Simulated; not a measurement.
# Mo4Se4Te4GaCu, r2SCAN: a self-consistent calculation at fixed positions

Program: an electronic-structure code (development build), plane waves with its own PAW datasets. The cell is a crystal's, with a point defect. It was generated, and needn't be a real material.

## Input

Lengths are in Å, energies in eV and positions fractional. Keys for the starting density, mixing and convergence are left out.

```yaml
crystal:
  lattice:
    - [-0.041017, 5.553209, 5.469524]
    - [5.55586, 0.084048, 5.344459]
    - [5.519304, 5.391588, 0.120604]
  atoms:
    - { symbol: Mo, position: [0.390029, 0.408705, 0.38355], spin: 2.0 }
    - { symbol: Mo, position: [0.797672, 0.399371, 0.396397], spin: 2.0 }
    - { symbol: Mo, position: [0.400054, 0.409279, 0.800862], spin: 2.0 }
    - { symbol: Mo, position: [0.389538, 0.806717, 0.387428], spin: 2.0 }
    - { symbol: Se, position: [0.654676, 0.651992, 0.615701], spin: 0.0 }
    - { symbol: Se, position: [0.089159, 0.628329, 0.6404], spin: 0.0 }
    - { symbol: Se, position: [0.646901, 0.636783, 0.10543], spin: 0.0 }
    - { symbol: Se, position: [0.631308, 0.098167, 0.645782], spin: 0.0 }
    - { symbol: Te, position: [0.140885, 0.142677, 0.130505], spin: 0.0 }
    - { symbol: Te, position: [0.582035, 0.161133, 0.111162], spin: 0.0 }
    - { symbol: Te, position: [0.151384, 0.142822, 0.581801], spin: 0.0 }
    - { symbol: Te, position: [0.130809, 0.586831, 0.118971], spin: 0.0 }
    - { symbol: Ga, position: [0.993427, 0.019378, 0.017872], spin: 0.0 }
    - { symbol: Cu, position: [0.459326, 0.875496, 0.806787], spin: 1.0 }
kpoints:
  mp_grid: { grid: [3, 3, 3], shift: [0.5, 0.5, 0.0] }
magnetization:
  spin_polarized: true
scf:
  occupations: { method: fermi_dirac }
hamiltonian:
  pseudopotentials: { kind: paw }
  xc: r2scan
total_charge: -1
basis:
  ecutwfc: 500
```

## Result

- Free energy: -80174.6988 eV per cell, -5726.7642 eV per atom (its zero depends on the PAW datasets)
- Energy extrapolated to zero smearing: -80174.6314 eV per cell
- Valence electrons: 217
- k-points at the start of the run: 14
- Spin: collinear

Electrons near each atom are the smooth valence density's integral over a sphere (radii in Å: Mo 1.40, Se 1.40, Te 1.40, Ga 1.40, Cu 1.40). The spheres may overlap, only waves up to 11 Å⁻¹ are summed, and the values aren't ionic charges. The spin moments are the program's own, from other spheres that don't overlap.

| Atom | Electrons | Spin moment, μB |
|---|---|---|
| Mo 1 | 12.49 | 0.87 |
| Mo 2 | 12.58 | -0.89 |
| Mo 3 | 12.61 | -0.38 |
| Mo 4 | 12.51 | 0.26 |
| Se 5 | 15.12 | 0.00 |
| Se 6 | 15.06 | -0.02 |
| Se 7 | 15.27 | -0.01 |
| Se 8 | 15.34 | -0.01 |
| Te 9 | 14.32 | 0.01 |
| Te 10 | 14.26 | -0.01 |
| Te 11 | 14.23 | -0.01 |
| Te 12 | 14.24 | 0.01 |
| Ga 13 | 12.17 | 0.00 |
| Cu 14 | 18.75 | 0.01 |

Long-wave Fourier components of the smooth valence density, as its integral over the cell times exp(-iG·r), in electrons:

| h k l | d, Å | Re | Im |
|---|---|---|---|
| 1 0 0 | 6.412 | -30.5 | -14.0 |
| 1 1 1 | 6.350 | -6.11 | -5.07 |
| 0 1 0 | 6.213 | -4.75 | 0.91 |
| 0 0 1 | 6.159 | -5.28 | 5.38 |
| 0 1 1 | 5.558 | 3.04 | 13.1 |
| 1 0 1 | 5.426 | 7.07 | -17.6 |
| 1 1 0 | 5.343 | -4.46 | -14.5 |
| 1 -1 0 | 3.910 | 1.73 | 6.17 |
| 2 1 1 | 3.897 | 3.10 | 5.29 |
| 1 1 2 | 3.855 | 27.3 | 9.89 |
| 1 0 -1 | 3.852 | 6.20 | 12.7 |
| 1 2 1 | 3.851 | 32.3 | -7.63 |
| 0 1 -1 | 3.723 | 28.4 | -12.4 |
| 1 -1 -1 | 3.360 | 18.8 | 12.2 |

This state isn't known to be the ground state.
